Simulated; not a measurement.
# Sn2TlNa6, r2SCAN: a self-consistent calculation at fixed positions

Program: an electronic-structure code (development build), plane waves with its own PAW datasets. The cell is a known structure type with other elements put in, at an estimated volume. It was generated, and needn't be a real material.

## Input

Lengths are in Å, energies in eV and positions fractional. Keys for the starting density, mixing and convergence are left out.

```yaml
crystal:
  lattice:
    - [0.0, 5.678852, 0.0]
    - [5.227723, -2.839426, 0.0]
    - [1.356925, 0.0, -9.570151]
  atoms:
    - { symbol: Sn, position: [0.14474, 0.28948, 0.75097] }
    - { symbol: Sn, position: [0.85526, 0.71052, 0.24903] }
    - { symbol: Tl, position: [0.0, 0.0, 0.0] }
    - { symbol: Na, position: [0.4703, 0.9406, 0.7247] }
    - { symbol: Na, position: [0.5297, 0.0594, 0.2753] }
    - { symbol: Na, position: [0.2926, 0.5852, 0.0705] }
    - { symbol: Na, position: [0.7074, 0.4148, 0.9295] }
    - { symbol: Na, position: [0.1736, 0.3472, 0.4092] }
    - { symbol: Na, position: [0.8264, 0.6528, 0.5908] }
kpoints:
  mp_grid: { grid: [4, 4, 2], shift: [0.0, 0.0, 0.0] }
magnetization:
  spin_polarized: false
scf:
  occupations: { method: gaussian, width: 0.1525 }
  lower_state_search: "off"
hamiltonian:
  pseudopotentials: { kind: paw }
  xc: r2scan
basis:
  ecutwfc: 500
```

## Result

- Free energy: -32468.9471 eV per cell, -3607.6608 eV per atom (its zero depends on the PAW datasets)
- Energy extrapolated to zero smearing: -32468.9269 eV per cell
- Valence electrons: 95
- k-points at the start of the run: 14
- Spin: not polarised

Electrons near each atom are the smooth valence density's integral over a sphere (radii in Å: Sn 1.40, Tl 1.40, Na 1.40). The spheres may overlap, only waves up to 11 Å⁻¹ are summed, and the values aren't ionic charges.

| Atom | Electrons |
|---|---|
| Sn 1 | 12.25 |
| Sn 2 | 12.25 |
| Tl 3 | 11.44 |
| Na 4 | 8.20 |
| Na 5 | 8.20 |
| Na 6 | 8.23 |
| Na 7 | 8.23 |
| Na 8 | 8.18 |
| Na 9 | 8.18 |

Long-wave Fourier components of the smooth valence density, as its integral over the cell times exp(-iG·r), in electrons:

| h k l | d, Å | Re | Im |
|---|---|---|---|
| 0 0 1 | 9.570 | 10.6 | 0.00 |
| 0 1 0 | 5.176 | -3.24 | 0.00 |
| 1 0 0 | 4.979 | 11.8 | 0.00 |
| 1 -1 0 | 4.979 | 11.8 | 0.00 |
| 0 1 1 | 4.846 | 15.8 | 0.00 |
| 0 0 2 | 4.785 | -10.9 | 0.00 |
| 1 0 1 | 4.544 | 8.92 | 0.00 |
| 1 -1 -1 | 4.544 | 8.92 | 0.00 |
| 0 1 -1 | 4.307 | -9.16 | 0.00 |
| 1 0 -1 | 4.300 | -3.72 | 0.00 |
| 1 -1 1 | 4.300 | -3.72 | 0.00 |
| 0 1 2 | 3.789 | 7.54 | 0.00 |
| 1 0 2 | 3.573 | 10.5 | 0.00 |
| 1 -1 -2 | 3.573 | 10.5 | 0.00 |

This state isn't known to be the ground state.
